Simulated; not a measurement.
# Ni5Pu, r2SCAN: a self-consistent calculation at fixed positions

Program: an electronic-structure code (development build), plane waves with its own PAW datasets. The cell matches entry 1522813 of the Crystallography Open Database, at 1.026 times its volume per atom.

## Input

Lengths are in Å, energies in eV and positions fractional. Keys for the starting density, mixing and convergence are left out.

```yaml
crystal:
  lattice:
    - [2.458173, 4.257676, 0.0]
    - [-2.458173, 4.257676, 0.0]
    - [0.0, 0.0, 4.00367]
  atoms:
    - { symbol: Ni, position: [0.5, 0.5, 0.5] }
    - { symbol: Ni, position: [0.5, 0.0, 0.5] }
    - { symbol: Ni, position: [0.0, 0.5, 0.5] }
    - { symbol: Pu, position: [0.0, 0.0, 0.0] }
    - { symbol: Ni, position: [0.3333, 0.3334, 0.0] }
    - { symbol: Ni, position: [0.6666, 0.6667, 0.0] }
kpoints:
  mp_grid: { grid: [4, 4, 5], shift: [0.0, 0.0, 0.5] }
magnetization:
  spin_polarized: false
scf:
  occupations: { method: cold, width: 0.1058 }
  lower_state_search: "off"
hamiltonian:
  pseudopotentials: { kind: paw }
  xc: r2scan
basis:
  ecutwfc: 500
```

## Result

- Free energy: -44302.9879 eV per cell, -7383.8313 eV per atom (its zero depends on the PAW datasets)
- Energy extrapolated to zero smearing: -44302.9786 eV per cell
- Valence electrons: 106
- k-points at the start of the run: 21
- Spin: not polarised

Electrons near each atom are the smooth valence density's integral over a sphere (radii in Å: Ni 1.38, Pu 1.40). The spheres may overlap, only waves up to 11 Å⁻¹ are summed, and the values aren't ionic charges.

| Atom | Electrons |
|---|---|
| Ni 1 | 17.89 |
| Ni 2 | 17.89 |
| Ni 3 | 17.89 |
| Pu 4 | 13.18 |
| Ni 5 | 17.94 |
| Ni 6 | 17.94 |

Long-wave Fourier components of the smooth valence density, as the integral over the cell of the density times exp(-iG·r), in electrons:

| h k l | d, Å | Re | Im |
|---|---|---|---|
| 0 1 0 | 4.258 | -20.6 | 0.00 |
| 1 0 0 | 4.258 | -20.6 | 0.00 |
| 1 1 0 | 4.258 | -20.6 | 0.00 |
| 0 0 1 | 4.004 | -5.20 | 0.00 |
| 0 1 1 | 2.917 | 7.07 | 0.00 |
| 0 1 -1 | 2.917 | 7.07 | 0.00 |
| 1 0 1 | 2.917 | 7.07 | 0.00 |
| 1 0 -1 | 2.917 | 7.07 | 0.00 |
| 1 1 1 | 2.917 | 7.08 | 0.00 |
| 1 1 -1 | 2.917 | 7.08 | 0.00 |
| 1 -1 0 | 2.458 | 17.5 | 0.02 |
| 2 1 0 | 2.458 | 17.5 | 0.01 |
| 1 2 0 | 2.458 | 17.5 | -0.01 |
| 0 2 0 | 2.129 | 25.9 | 0.01 |

A later search on this cell and these settings reached a state 3.2 meV per atom lower, so the state above isn't the ground state. Spin polarisation was switched off, and a magnetic state may lie much lower.
